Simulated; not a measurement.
# P4B4, PBE: a self-consistent calculation at fixed positions

Program: an electronic-structure code (development build), plane waves with its own PAW datasets. The cell is strained, with displaced atoms. It was generated, and needn't be a real material.

## Input

Lengths are in Å, energies in eV and positions fractional. Keys for the starting density, mixing and convergence are left out.

```yaml
crystal:
  lattice:
    - [-2.436242, 2.35234, 4.68436]
    - [2.374847, -2.321134, 4.63806]
    - [2.282221, 2.213414, -0.007547]
  atoms:
    - { symbol: P, position: [0.130798, 0.114676, 0.528269] }
    - { symbol: P, position: [0.124138, 0.630531, 0.024535] }
    - { symbol: P, position: [0.61462, 0.125578, 0.942627] }
    - { symbol: P, position: [0.621971, 0.680578, 0.502529] }
    - { symbol: B, position: [0.00821, 0.0028, 0.977222] }
    - { symbol: B, position: [0.99845, 0.480006, 0.513635] }
    - { symbol: B, position: [0.500447, 0.007067, 0.540857] }
    - { symbol: B, position: [0.477239, 0.532515, 0.015969] }
kpoints:
  mp_grid: { grid: [4, 4, 6], shift: [0.0, 0.5, 0.0] }
magnetization:
  spin_polarized: false
scf:
  occupations: { method: fermi_dirac }
  lower_state_search: "off"
hamiltonian:
  pseudopotentials: { kind: paw }
  xc: pbe
basis:
  ecutwfc: 420
```

## Result

- Free energy: -3646.8544 eV per cell, -455.8568 eV per atom (its zero depends on the PAW datasets)
- Energy extrapolated to zero smearing: -3646.8495 eV per cell
- Valence electrons: 32
- k-points at the start of the run: 48
- Spin: not polarised

Electrons near each atom are the smooth valence density's integral over a sphere (radii in Å: P 1.39, B 1.15). The spheres may overlap, only waves up to 11 Å⁻¹ are summed, and the values aren't ionic charges.

| Atom | Electrons |
|---|---|
| P 1 | 5.20 |
| P 2 | 5.06 |
| P 3 | 5.07 |
| P 4 | 5.11 |
| B 5 | 3.19 |
| B 6 | 3.00 |
| B 7 | 3.64 |
| B 8 | 2.92 |

Long-wave Fourier components of the smooth valence density, as its integral over the cell times exp(-iG·r), in electrons:

| h k l | d, Å | Re | Im |
|---|---|---|---|
| 1 0 0 | 5.479 | -0.31 | -0.72 |
| 0 1 0 | 5.407 | 1.30 | 1.02 |
| 1 1 0 | 4.661 | -1.04 | -0.28 |
| 1 -1 0 | 3.352 | -0.29 | 0.98 |
| 0 0 1 | 3.178 | -0.13 | 1.42 |
| 2 1 0 | 2.834 | 0.57 | -1.03 |
| 1 2 0 | 2.804 | 0.37 | -0.21 |
| 1 0 -1 | 2.781 | 0.49 | -0.01 |
| 0 1 1 | 2.766 | 0.25 | 1.37 |
| 2 0 0 | 2.739 | 5.17 | -5.55 |
| 1 0 1 | 2.717 | -0.17 | -0.64 |
| 0 1 -1 | 2.714 | -1.14 | -1.03 |
| 0 2 0 | 2.704 | 3.97 | -5.58 |
| 1 1 -1 | 2.631 | 4.88 | 5.23 |

This state isn't known to be the ground state.
